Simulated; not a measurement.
# Mg2W2O8, r2SCAN +U: a self-consistent calculation at fixed positions

Program: an electronic-structure code (development build), plane waves with its own PAW datasets. The cell matches entry 9013903 of the Crystallography Open Database, at 0.984 times its volume per atom.

## Input

Lengths are in Å, energies in eV and positions fractional. Keys for the starting density, mixing and convergence are left out.

```yaml
crystal:
  lattice:
    - [4.67013432, 0.0, 0.0]
    - [0.0, 5.65329955, 0.0]
    - [-0.07970562, 0.0, 4.91030555]
  atoms:
    - { symbol: Mg, position: [0.5, 0.675, 0.25] }
    - { symbol: Mg, position: [0.5, 0.325, 0.75] }
    - { symbol: W, position: [0.0, 0.1818, 0.25] }
    - { symbol: W, position: [0.0, 0.8182, 0.75] }
    - { symbol: O, position: [0.22, 0.106, 0.935] }
    - { symbol: O, position: [0.78, 0.106, 0.565] }
    - { symbol: O, position: [0.78, 0.894, 0.065] }
    - { symbol: O, position: [0.22, 0.894, 0.435] }
    - { symbol: O, position: [0.255, 0.377, 0.401] }
    - { symbol: O, position: [0.745, 0.377, 0.099] }
    - { symbol: O, position: [0.745, 0.623, 0.599] }
    - { symbol: O, position: [0.255, 0.623, 0.901] }
kpoints:
  mp_grid: { grid: [4, 3, 4], shift: [0.0, 0.5, 0.0] }
magnetization:
  spin_polarized: false
scf:
  occupations: { method: fermi_dirac }
  lower_state_search: "off"
hamiltonian:
  pseudopotentials: { kind: paw }
  xc: r2scan
  hubbard:
    projectors: all-electron-ortho-atomic
    sites: [{ species: W, l: d, u_eff: 0.74 }]
basis:
  ecutwfc: 500
```

## Result

- Free energy: -29205.3792 eV per cell, -2433.7816 eV per atom (its zero depends on the PAW datasets)
- Energy extrapolated to zero smearing: -29205.3792 eV per cell
- Valence electrons: 96
- k-points at the start of the run: 20
- Spin: not polarised

Electrons near each atom are the smooth valence density's integral over a sphere (radii in Å: Mg 1.40, W 1.40, O 0.95). The spheres may overlap, only waves up to 11 Å⁻¹ are summed, and the values aren't ionic charges.

| Atom | Electrons |
|---|---|
| Mg 1 | 9.56 |
| Mg 2 | 9.56 |
| W 3 | 13.64 |
| W 4 | 13.64 |
| O 5 | 5.84 |
| O 6 | 5.84 |
| O 7 | 5.84 |
| O 8 | 5.84 |
| O 9 | 5.86 |
| O 10 | 5.86 |
| O 11 | 5.86 |
| O 12 | 5.86 |

Eigenvalues of the Hubbard occupation matrices (for one spin):

- W 3 5d: 0.33 0.34 0.35 0.39 0.39
- W 4 5d: 0.33 0.34 0.35 0.39 0.39

Long-wave Fourier components of the smooth valence density, as its integral over the cell times exp(-iG·r), in electrons:

| h k l | d, Å | Re | Im |
|---|---|---|---|
| 0 1 0 | 5.653 | 2.92 | 0.00 |
| 1 0 0 | 4.670 | 6.95 | 0.00 |
| 0 1 1 | 3.707 | -5.21 | 0.00 |
| 0 1 -1 | 3.707 | 5.21 | 0.00 |
| 1 1 0 | 3.600 | 17.2 | 0.00 |
| 1 -1 0 | 3.600 | 17.2 | 0.00 |
| 1 1 -1 | 2.921 | 24.0 | 0.00 |
| 1 -1 -1 | 2.921 | -24.0 | 0.00 |
| 1 1 1 | 2.886 | -23.5 | 0.00 |
| 1 -1 1 | 2.886 | 23.5 | 0.00 |
| 0 2 0 | 2.827 | -12.4 | 0.00 |
| 0 0 2 | 2.455 | -8.41 | 0.00 |
| 0 2 1 | 2.450 | -3.86 | 0.00 |
| 0 2 -1 | 2.450 | 3.86 | 0.00 |

This state isn't known to be the ground state.
